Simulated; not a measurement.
# PtNiF6, PBE: a self-consistent calculation at fixed positions

Program: an electronic-structure code (development build), plane waves with its own PAW datasets. The cell is a known structure type with other elements put in, then strained and with its atoms displaced. It was generated, and needn't be a real material.

## Input

Lengths are in Å, energies in eV and positions fractional. Keys for the starting density, mixing and convergence are left out.

```yaml
crystal:
  lattice:
    - [5.042336, -0.008502, -0.016693]
    - [-2.528532, 4.340104, -0.02156]
    - [-0.01046, -2.922359, 4.637136]
  atoms:
    - { symbol: Pt, position: [0.002102, 0.005129, 0.997174] }
    - { symbol: Ni, position: [0.518665, 0.012027, 0.490378] }
    - { symbol: F, position: [0.253958, 0.899486, 0.753038] }
    - { symbol: F, position: [0.889759, 0.142442, 0.772285] }
    - { symbol: F, position: [0.637046, 0.504084, 0.743135] }
    - { symbol: F, position: [0.761999, 0.13276, 0.251159] }
    - { symbol: F, position: [0.116347, 0.906087, 0.24384] }
    - { symbol: F, position: [0.359418, 0.484831, 0.233747] }
kpoints:
  mp_grid: { grid: [4, 5, 4], shift: [0.0, 0.5, 0.0] }
magnetization:
  spin_polarized: false
scf:
  occupations: { method: fermi_dirac }
  lower_state_search: "off"
hamiltonian:
  pseudopotentials: { kind: paw }
  xc: pbe
basis:
  ecutwfc: 420
```

## Result

- Free energy: -23206.6372 eV per cell, -2900.8296 eV per atom (its zero depends on the PAW datasets)
- Energy extrapolated to zero smearing: -23206.5082 eV per cell
- Valence electrons: 78
- k-points at the start of the run: 42
- Spin: not polarised

Electrons near each atom are the smooth valence density's integral over a sphere (radii in Å: Pt 1.40, Ni 1.38, F 0.96). The spheres may overlap, only waves up to 11 Å⁻¹ are summed, and the values aren't ionic charges.

| Atom | Electrons |
|---|---|
| Pt 1 | 18.08 |
| Ni 2 | 17.67 |
| F 3 | 6.72 |
| F 4 | 6.77 |
| F 5 | 6.74 |
| F 6 | 6.74 |
| F 7 | 6.80 |
| F 8 | 6.77 |

Long-wave Fourier components of the smooth valence density, as its integral over the cell times exp(-iG·r), in electrons:

| h k l | d, Å | Re | Im |
|---|---|---|---|
| 0 0 1 | 4.617 | 0.01 | -0.69 |
| 1 -1 0 | 4.162 | 0.04 | 0.45 |
| 0 1 -1 | 4.154 | -0.55 | 1.40 |
| 1 0 0 | 4.137 | -0.06 | 1.31 |
| 1 0 -1 | 3.706 | 32.1 | -2.79 |
| 1 -1 1 | 3.695 | 33.0 | 0.54 |
| 0 1 0 | 3.652 | 32.2 | -4.12 |
| 0 1 -2 | 2.724 | 16.2 | -3.29 |
| 1 -1 -1 | 2.711 | 17.4 | 0.76 |
| 1 0 1 | 2.693 | 18.5 | -1.57 |
| 2 -1 0 | 2.521 | 9.15 | -2.55 |
| 1 -2 1 | 2.511 | 7.28 | -0.12 |
| 1 1 -1 | 2.504 | 6.71 | -2.54 |
| 1 0 -2 | 2.350 | -3.14 | 1.10 |

This state isn't known to be the ground state.
